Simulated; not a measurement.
# Na2Rh2K4F12, a composed functional: a self-consistent calculation at fixed positions

Program: an electronic-structure code (development build), plane waves with its own PAW datasets. The cell is disordered. It was generated, and needn't be a real material.

## Input

Lengths are in Å, energies in eV and positions fractional. Keys for the starting density, mixing and convergence are left out.

```yaml
crystal:
  lattice:
    - [5.765134, -0.250964, 0.092596]
    - [-1.578803, 6.271933, -0.900604]
    - [-1.19562, 1.272259, 7.828252]
  atoms:
    - { symbol: Na, position: [0.060002, 0.569557, 0.716708] }
    - { symbol: Na, position: [0.04599, 0.892982, 0.070669] }
    - { symbol: Rh, position: [0.576423, 0.586803, 0.701141], spin: -1.0 }
    - { symbol: Rh, position: [0.038783, 0.293152, 0.071026], spin: 1.0 }
    - { symbol: K, position: [0.510153, 0.175691, 0.912275] }
    - { symbol: K, position: [0.901122, 0.885462, 0.438703] }
    - { symbol: K, position: [0.485182, 0.658806, 0.041943] }
    - { symbol: K, position: [0.594827, 0.248515, 0.479019] }
    - { symbol: F, position: [0.176602, 0.710363, 0.321916] }
    - { symbol: F, position: [0.720118, 0.93084, 0.804996] }
    - { symbol: F, position: [0.572338, 0.895037, 0.618385] }
    - { symbol: F, position: [0.030161, 0.584109, 0.992077] }
    - { symbol: F, position: [0.74313, 0.262618, 0.203469] }
    - { symbol: F, position: [0.406866, 0.857824, 0.438859] }
    - { symbol: F, position: [0.291251, 0.420918, 0.283271] }
    - { symbol: F, position: [0.915929, 0.167159, 0.817723] }
    - { symbol: F, position: [0.390064, 0.892282, 0.240478] }
    - { symbol: F, position: [0.468928, 0.676521, 0.345203] }
    - { symbol: F, position: [0.023847, 0.978071, 0.77226] }
    - { symbol: F, position: [0.338988, 0.502232, 0.472967] }
kpoints:
  mp_grid: { grid: [4, 3, 3], shift: [0.5, 0.5, 0.5] }
magnetization:
  spin_polarized: true
scf:
  occupations: { method: fermi_dirac, width: 0.0194 }
hamiltonian:
  pseudopotentials: { kind: paw }
  xc:
    exchange: { pbe: { weight: 1.0, kappa: 1.041, mu: 0.197 } }
    correlation: { pbe: { weight: 1.0, beta: 0.0496 } }
basis:
  ecutwfc: 420
```

## Result

- Free energy: -31573.2539 eV per cell, -1578.6627 eV per atom (its zero depends on the PAW datasets)
- Energy extrapolated to zero smearing: -31573.2496 eV per cell
- Valence electrons: 172
- k-points at the start of the run: 18
- Spin: collinear
- Total spin moment of the cell: about -2.0 μB

Electrons near each atom are the smooth valence density's integral over a sphere (radii in Å: Na 1.40, Rh 1.40, K 1.40, F 0.96). The spheres may overlap, only waves up to 11 Å⁻¹ are summed, and the values aren't ionic charges. The spin moments are the program's own, from other spheres that don't overlap.

| Atom | Electrons | Spin moment, μB |
|---|---|---|
| Na 1 | 8.31 | 0.00 |
| Na 2 | 8.49 | 0.01 |
| Rh 3 | 16.14 | -0.81 |
| Rh 4 | 16.20 | 0.77 |
| K 5 | 7.93 | -0.01 |
| K 6 | 7.90 | 0.00 |
| K 7 | 7.97 | 0.01 |
| K 8 | 7.94 | -0.01 |
| F 9 | 6.82 | -0.25 |
| F 10 | 6.82 | -0.09 |
| F 11 | 6.76 | -0.03 |
| F 12 | 6.75 | 0.08 |
| F 13 | 6.68 | 0.06 |
| F 14 | 6.89 | -0.11 |
| F 15 | 6.76 | -0.12 |
| F 16 | 6.77 | -0.14 |
| F 17 | 6.83 | -0.28 |
| F 18 | 6.88 | -0.58 |
| F 19 | 6.76 | -0.11 |
| F 20 | 6.77 | -0.32 |

Long-wave Fourier components of the smooth valence density, as its integral over the cell times exp(-iG·r), in electrons:

| h k l | d, Å | Re | Im |
|---|---|---|---|
| 0 0 1 | 7.941 | 3.71 | -0.19 |
| 0 1 0 | 6.258 | -5.89 | 16.0 |
| 1 0 0 | 5.484 | -6.13 | -3.69 |
| 0 1 1 | 4.950 | -0.23 | -16.8 |
| 0 1 -1 | 4.880 | 5.11 | -23.6 |
| 1 -1 0 | 4.856 | -3.92 | 31.9 |
| 1 0 -1 | 4.816 | 58.9 | -1.14 |
| 1 -1 -1 | 4.398 | -4.94 | -18.1 |
| 1 0 1 | 4.260 | 6.64 | 2.69 |
| 0 0 2 | 3.970 | -6.91 | 1.88 |
| 1 -1 1 | 3.927 | -1.03 | 18.0 |
| 1 1 0 | 3.647 | 19.5 | 0.80 |
| 1 0 -2 | 3.436 | -2.55 | 2.27 |
| 1 1 -1 | 3.417 | -3.25 | -0.63 |

This state isn't known to be the ground state.
